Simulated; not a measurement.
# Pb2F8Na4, a composed functional: a self-consistent calculation at fixed positions

Program: an electronic-structure code (development build), plane waves with its own PAW datasets. The cell is a known structure type with other elements put in, at an estimated volume. It was generated, and needn't be a real material.

## Input

Lengths are in Å, energies in eV and positions fractional. Keys for the starting density, mixing and convergence are left out.

```yaml
crystal:
  lattice:
    - [3.413874, 0.0, 0.0]
    - [0.0, 9.791244, 0.0]
    - [-0.254771, 0.0, 5.858759]
  atoms:
    - { symbol: Pb, position: [0.0, 0.0, 0.0] }
    - { symbol: Pb, position: [0.0, 0.5, 0.5] }
    - { symbol: F, position: [0.5671, 0.45, 0.268] }
    - { symbol: F, position: [0.4329, 0.95, 0.232] }
    - { symbol: F, position: [0.4329, 0.55, 0.732] }
    - { symbol: F, position: [0.5671, 0.05, 0.768] }
    - { symbol: Na, position: [0.5137, 0.1825, 0.423] }
    - { symbol: Na, position: [0.4863, 0.6825, 0.077] }
    - { symbol: Na, position: [0.4863, 0.8175, 0.577] }
    - { symbol: Na, position: [0.5137, 0.3175, 0.923] }
    - { symbol: F, position: [0.0073, 0.1881, 0.1283] }
    - { symbol: F, position: [0.9927, 0.6881, 0.3717] }
    - { symbol: F, position: [0.9927, 0.8119, 0.8717] }
    - { symbol: F, position: [0.0073, 0.3119, 0.6283] }
kpoints:
  mp_grid: { grid: [5, 2, 3], shift: [0.0, 0.5, 0.0] }
magnetization:
  spin_polarized: false
scf:
  occupations: { method: fermi_dirac }
  lower_state_search: "off"
hamiltonian:
  pseudopotentials: { kind: paw }
  xc: { exchange: rpbe, correlation: none }
basis:
  ecutwfc: 420
```

## Result

- Free energy: -35899.2094 eV per cell, -2564.2292 eV per atom (its zero depends on the PAW datasets)
- Energy extrapolated to zero smearing: -35899.2093 eV per cell
- Valence electrons: 120
- k-points at the start of the run: 8
- Spin: not polarised

Electrons near each atom are the smooth valence density's integral over a sphere (radii in Å: Pb 1.40, F 0.96, Na 1.40). The spheres may overlap, only waves up to 11 Å⁻¹ are summed, and the values aren't ionic charges.

| Atom | Electrons |
|---|---|
| Pb 1 | 12.64 |
| Pb 2 | 12.64 |
| F 3 | 6.79 |
| F 4 | 6.79 |
| F 5 | 6.79 |
| F 6 | 6.79 |
| Na 7 | 8.28 |
| Na 8 | 8.28 |
| Na 9 | 8.28 |
| Na 10 | 8.28 |
| F 11 | 6.80 |
| F 12 | 6.80 |
| F 13 | 6.80 |
| F 14 | 6.80 |

Long-wave Fourier components of the smooth valence density, as its integral over the cell times exp(-iG·r), in electrons:

| h k l | d, Å | Re | Im |
|---|---|---|---|
| 0 1 1 | 5.027 | 19.8 | 0.00 |
| 0 1 -1 | 5.027 | 19.8 | 0.00 |
| 0 2 0 | 4.896 | 3.24 | 0.00 |
| 0 2 1 | 3.757 | -8.07 | 0.00 |
| 0 2 -1 | 3.757 | 8.07 | 0.00 |
| 1 0 0 | 3.411 | -8.89 | 0.00 |
| 1 1 0 | 3.221 | 4.07 | 0.00 |
| 1 -1 0 | 3.221 | -4.07 | 0.00 |
| 0 0 2 | 2.929 | 7.30 | 0.00 |
| 1 1 -1 | 2.873 | 35.7 | 0.00 |
| 1 -1 -1 | 2.873 | 35.7 | 0.00 |
| 0 3 1 | 2.851 | 24.1 | 0.00 |
| 0 3 -1 | 2.851 | 24.1 | 0.00 |
| 0 1 2 | 2.807 | 1.13 | 0.00 |

This state isn't known to be the ground state.
